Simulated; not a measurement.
# Bi3Na, a composed functional: a self-consistent calculation at fixed positions

Program: an electronic-structure code (development build), plane waves with its own PAW datasets. The cell is a known structure type with other elements put in, then strained and with its atoms displaced. It was generated, and needn't be a real material.

## Input

Lengths are in Å, energies in eV and positions fractional. Keys for the starting density, mixing and convergence are left out.

```yaml
crystal:
  lattice:
    - [-0.037194, 4.619641, 0.01437]
    - [4.594031, -0.037194, -0.009605]
    - [2.289493, 2.274655, -5.102247]
  atoms:
    - { symbol: Bi, position: [0.558181, 0.504423, 0.016851] }
    - { symbol: Na, position: [0.98047, 0.068313, 0.98355] }
    - { symbol: Bi, position: [0.780721, 0.293683, 0.458991] }
    - { symbol: Bi, position: [0.260128, 0.744752, 0.4585] }
kpoints:
  mp_grid: { grid: [3, 3, 2], shift: [0, 0, 0] }
magnetization:
  spin_polarized: false
scf:
  occupations: { method: fermi_dirac, width: 0.0391 }
hamiltonian:
  pseudopotentials: { kind: paw }
  xc: { preset: r2scan0, exx: 0.18 }
basis:
  ecutwfc: 500
```

## Result

The hybrid ran on the mesh above. Its free energy and density were then corrected to a 4×4×4 mesh, by adding the change that an r2SCAN run showed between the two meshes.

- Free energy: -38715.7887 eV per cell, -9678.9472 eV per atom (its zero depends on the PAW datasets)
- Valence electrons: 54
- k-points at the start of the run: 10
- Spin: not polarised

Electrons near each atom are the smooth valence density's integral over a sphere (radii in Å: Bi 1.40, Na 1.40). The spheres may overlap, only waves up to 11 Å⁻¹ are summed, and the values aren't ionic charges.

| Atom | Electrons |
|---|---|
| Bi 1 | 12.90 |
| Na 2 | 8.36 |
| Bi 3 | 12.87 |
| Bi 4 | 12.86 |

Long-wave Fourier components of the smooth valence density, as its integral over the cell times exp(-iG·r), in electrons:

| h k l | d, Å | Re | Im |
|---|---|---|---|
| 0 0 1 | 5.104 | -3.10 | -6.39 |
| 1 0 0 | 4.218 | -1.13 | 4.55 |
| 1 0 1 | 4.199 | -3.52 | 6.27 |
| 0 1 1 | 4.196 | -0.18 | -0.57 |
| 0 1 0 | 4.183 | -6.93 | -2.42 |
| 1 -1 0 | 3.284 | -3.29 | 0.88 |
| 1 1 1 | 3.231 | -2.55 | -5.64 |
| 1 -1 -1 | 2.771 | 26.6 | -2.65 |
| 1 -1 1 | 2.752 | 25.3 | 4.40 |
| 1 0 -1 | 2.748 | -1.33 | 2.31 |
| 0 1 2 | 2.740 | -2.78 | -0.55 |
| 1 1 0 | 2.732 | 25.9 | -8.01 |
| 1 0 2 | 2.732 | 0.95 | 6.36 |
| 0 1 -1 | 2.729 | 0.44 | -4.56 |

This state isn't known to be the ground state.
